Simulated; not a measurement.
# W2In2Sb2, LDA with spin-orbit coupling: a self-consistent calculation at fixed positions

Program: an electronic-structure code (development build), plane waves with its own PAW datasets. The cell is a known structure type with other elements put in, at an estimated volume. It was generated, and needn't be a real material.

## Input

Lengths are in Å, energies in eV and positions fractional. Keys for the starting density, mixing and convergence are left out.

```yaml
crystal:
  lattice:
    - [3.92814678, 0.0, 0.0]
    - [1.96407339, -8.5307996, 0.0]
    - [0.0, 0.0, -3.80594399]
  atoms:
    - { symbol: W, position: [0.91002, 0.17996, 0.75], spin: 1, spin_axis: [1.0, 0.0, 0.0] }
    - { symbol: W, position: [0.08998, 0.82004, 0.25], spin: 1, spin_axis: [1.0, 0.0, 0.0] }
    - { symbol: In, position: [0.30058, 0.39884, 0.25] }
    - { symbol: In, position: [0.69942, 0.60116, 0.75] }
    - { symbol: Sb, position: [0.4645, 0.071, 0.25] }
    - { symbol: Sb, position: [0.5355, 0.929, 0.75] }
kpoints:
  mp_grid: { grid: [5, 2, 5], shift: [0.5, 0.0, 0.5] }
magnetization:
  noncollinear: true
  spin_orbit: true
scf:
  occupations: { method: fermi_dirac, width: 0.0128 }
hamiltonian:
  pseudopotentials: { kind: paw_fr }
  xc: lda
basis:
  ecutwfc: 420
```

## Result

- Free energy: -43888.5285 eV per cell, -7314.7548 eV per atom (its zero depends on the PAW datasets)
- Energy extrapolated to zero smearing: -43888.5262 eV per cell
- Valence electrons: 84
- k-points at the start of the run: 18
- Spin: spinor wavefunctions
- Total spin moment of the cell: about (0.2, -0.5, 0.0) μB

Electrons near each atom are the smooth valence density's integral over a sphere (radii in Å: W 1.40, In 1.40, Sb 1.40). The spheres may overlap, only waves up to 11 Å⁻¹ are summed, and the values aren't ionic charges. The spin moments are the program's own, under a smooth weight round each atom that overlaps its neighbours', so an atom can show some of a neighbour's spin and they needn't add up to the total.

| Atom | Electrons | Spin moment (x, y, z), μB |
|---|---|---|
| W 1 | 12.29 | 0.05, -0.15, 0.00 |
| W 2 | 12.29 | 0.05, -0.15, 0.00 |
| In 3 | 11.44 | 0.00, 0.00, 0.00 |
| In 4 | 11.44 | 0.00, 0.00, 0.00 |
| Sb 5 | 14.04 | 0.00, -0.01, 0.00 |
| Sb 6 | 14.04 | 0.00, -0.01, 0.00 |

Long-wave Fourier components of the smooth valence density, as its integral over the cell times exp(-iG·r), in electrons:

| h k l | d, Å | Re | Im |
|---|---|---|---|
| 0 1 0 | 8.531 | 16.5 | 0.00 |
| 0 2 0 | 4.265 | 7.05 | 0.00 |
| 1 0 0 | 3.828 | -10.6 | 0.00 |
| 1 1 0 | 3.828 | -10.6 | 0.00 |
| 0 1 1 | 3.476 | -3.18 | 0.00 |
| 0 1 -1 | 3.476 | 3.18 | 0.00 |
| 1 2 0 | 3.232 | -3.61 | 0.00 |
| 1 -1 0 | 3.232 | -3.61 | 0.00 |
| 0 3 0 | 2.844 | -4.63 | 0.00 |
| 0 2 1 | 2.840 | 11.2 | 0.00 |
| 0 2 -1 | 2.840 | -11.2 | 0.00 |
| 1 0 1 | 2.699 | -23.3 | 0.00 |
| 1 0 -1 | 2.699 | 23.3 | 0.00 |
| 1 1 1 | 2.699 | 23.3 | 0.00 |

This state isn't known to be the ground state.
